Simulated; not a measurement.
# O6Sr2CuTe, a composed functional: a self-consistent calculation at fixed positions

Program: an electronic-structure code (development build), plane waves with its own PAW datasets. The cell is a slab in vacuum. It was generated, and needn't be a real material.

## Input

Lengths are in Å, energies in eV and positions fractional. Keys for the starting density, mixing and convergence are left out.

```yaml
crystal:
  lattice:
    - [5.315531, 0.0, 0.0]
    - [-2.767869, 4.97715, 0.0]
    - [0.0, 0.0, 21.37719485]
  atoms:
    - { symbol: O, position: [0.23521, 0.258742, 0.41066751] }
    - { symbol: O, position: [0.476486, 0.570631, 0.51277053] }
    - { symbol: O, position: [0.952486, 0.514609, 0.496481] }
    - { symbol: O, position: [0.017678, 0.811567, 0.60238001] }
    - { symbol: O, position: [0.442086, 0.068322, 0.50236971] }
    - { symbol: O, position: [0.720857, 0.690986, 0.40579297] }
    - { symbol: Sr, position: [0.892742, 0.013096, 0.50741434] }
    - { symbol: Sr, position: [0.257988, 0.750619, 0.39761999] }
    - { symbol: Cu, position: [0.257173, 0.662109, 0.56202618] }
    - { symbol: Te, position: [0.606723, 0.397205, 0.45109605] }
kpoints:
  mp_grid: { grid: [4, 4, 1], shift: [0.0, 0.5, 0.0] }
magnetization:
  spin_polarized: false
scf:
  occupations: { method: fermi_dirac }
  lower_state_search: "off"
hamiltonian:
  pseudopotentials: { kind: paw }
  xc: { exchange: { rpw86: 0.75, rpbe: 0.25 }, correlation: pbe }
efield:
  axis: 3
  dipole_correction: true
  amplitude: -0.024
basis:
  ecutwfc: 420
```

## Result

- Free energy: -24246.3500 eV per cell, -2424.6350 eV per atom (its zero depends on the PAW datasets)
- Energy extrapolated to zero smearing: -24246.2385 eV per cell
- Valence electrons: 91
- k-points at the start of the run: 8
- Spin: not polarised

Electrons near each atom are the smooth valence density's integral over a sphere (radii in Å: O 0.95, Sr 1.40, Cu 1.40, Te 1.40). The spheres may overlap, only waves up to 11 Å⁻¹ are summed, and the values aren't ionic charges.

| Atom | Electrons |
|---|---|
| O 1 | 5.66 |
| O 2 | 5.78 |
| O 3 | 5.74 |
| O 4 | 5.35 |
| O 5 | 5.65 |
| O 6 | 5.83 |
| Sr 7 | 8.08 |
| Sr 8 | 7.99 |
| Cu 9 | 18.71 |
| Te 10 | 15.43 |

Long-wave Fourier components of the smooth valence density, as its integral over the cell times exp(-iG·r), in electrons:

| h k l | d, Å | Re | Im |
|---|---|---|---|
| 0 0 1 | 21.377 | -82.8 | -5.37 |
| 0 0 2 | 10.689 | 61.3 | 7.93 |
| 0 0 3 | 7.126 | -34.1 | -6.37 |
| 0 0 4 | 5.344 | 9.74 | 1.54 |
| 0 1 0 | 4.977 | -17.4 | 18.5 |
| 0 1 1 | 4.848 | 9.37 | -13.0 |
| 0 1 -1 | 4.848 | 23.0 | -17.6 |
| 1 -1 0 | 4.732 | -4.29 | -5.89 |
| 1 0 0 | 4.646 | -5.59 | -13.4 |
| 1 -1 1 | 4.620 | -0.02 | -1.70 |
| 1 -1 -1 | 4.620 | 8.49 | 11.6 |
| 1 0 1 | 4.540 | 10.9 | 16.9 |
| 1 0 -1 | 4.540 | 1.06 | 5.27 |
| 0 1 2 | 4.512 | 0.10 | 3.36 |

This state isn't known to be the ground state.
